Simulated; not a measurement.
# Sn2Y2Hg2, r2SCAN: a self-consistent calculation at fixed positions

Program: an electronic-structure code (development build), plane waves with its own PAW datasets. The cell is a known structure type with other elements put in, at an estimated volume. It was generated, and needn't be a real material.

## Input

Lengths are in Å, energies in eV and positions fractional. Keys for the starting density, mixing and convergence are left out.

```yaml
crystal:
  lattice:
    - [2.37176, 4.108009, 0.0]
    - [-2.37176, 4.108009, 0.0]
    - [0.0, 0.0, 7.544403]
  atoms:
    - { symbol: Sn, position: [0.6667, 0.6666, 0.47249] }
    - { symbol: Sn, position: [0.3334, 0.3333, 0.97249] }
    - { symbol: "Y", position: [0.0, 0.0, 0.2498] }
    - { symbol: "Y", position: [0.0, 0.0, 0.7498] }
    - { symbol: Hg, position: [0.6667, 0.6666, 0.07] }
    - { symbol: Hg, position: [0.3334, 0.3333, 0.57] }
kpoints:
  mp_grid: { grid: [5, 5, 3], shift: [0.0, 0.0, 0.0] }
magnetization:
  spin_polarized: false
scf:
  occupations: { method: fermi_dirac }
  lower_state_search: "off"
hamiltonian:
  pseudopotentials: { kind: paw }
  xc: r2scan
basis:
  ecutwfc: 500
```

## Result

- Free energy: -47455.1828 eV per cell, -7909.1971 eV per atom (its zero depends on the PAW datasets)
- Energy extrapolated to zero smearing: -47455.1077 eV per cell
- Valence electrons: 90
- k-points at the start of the run: 24
- Spin: not polarised

Electrons near each atom are the smooth valence density's integral over a sphere (radii in Å: Sn 1.40, Y 1.40, Hg 1.40). The spheres may overlap, only waves up to 11 Å⁻¹ are summed, and the values aren't ionic charges.

| Atom | Electrons |
|---|---|
| Sn 1 | 12.38 |
| Sn 2 | 12.38 |
| Y 3 | 8.84 |
| Y 4 | 8.84 |
| Hg 5 | 18.80 |
| Hg 6 | 18.80 |

Long-wave Fourier components of the smooth valence density, as its integral over the cell times exp(-iG·r), in electrons:

| h k l | d, Å | Re | Im |
|---|---|---|---|
| 1 1 0 | 4.108 | -11.5 | 0.00 |
| 0 1 0 | 4.108 | -11.5 | -0.01 |
| 1 0 0 | 4.108 | -11.5 | 0.01 |
| 0 0 2 | 3.772 | 24.0 | -16.1 |
| 1 1 1 | 3.608 | -13.4 | -6.31 |
| 1 1 -1 | 3.608 | 13.4 | -6.31 |
| 0 1 1 | 3.608 | 13.4 | 6.31 |
| 0 1 -1 | 3.608 | -13.4 | 6.31 |
| 1 0 1 | 3.608 | 13.4 | 6.31 |
| 1 0 -1 | 3.608 | -13.4 | 6.31 |
| 1 1 2 | 2.779 | -23.9 | 6.37 |
| 1 1 -2 | 2.779 | -23.9 | -6.37 |
| 0 1 2 | 2.779 | -23.9 | 6.36 |
| 0 1 -2 | 2.779 | -23.9 | -6.37 |

This state isn't known to be the ground state.
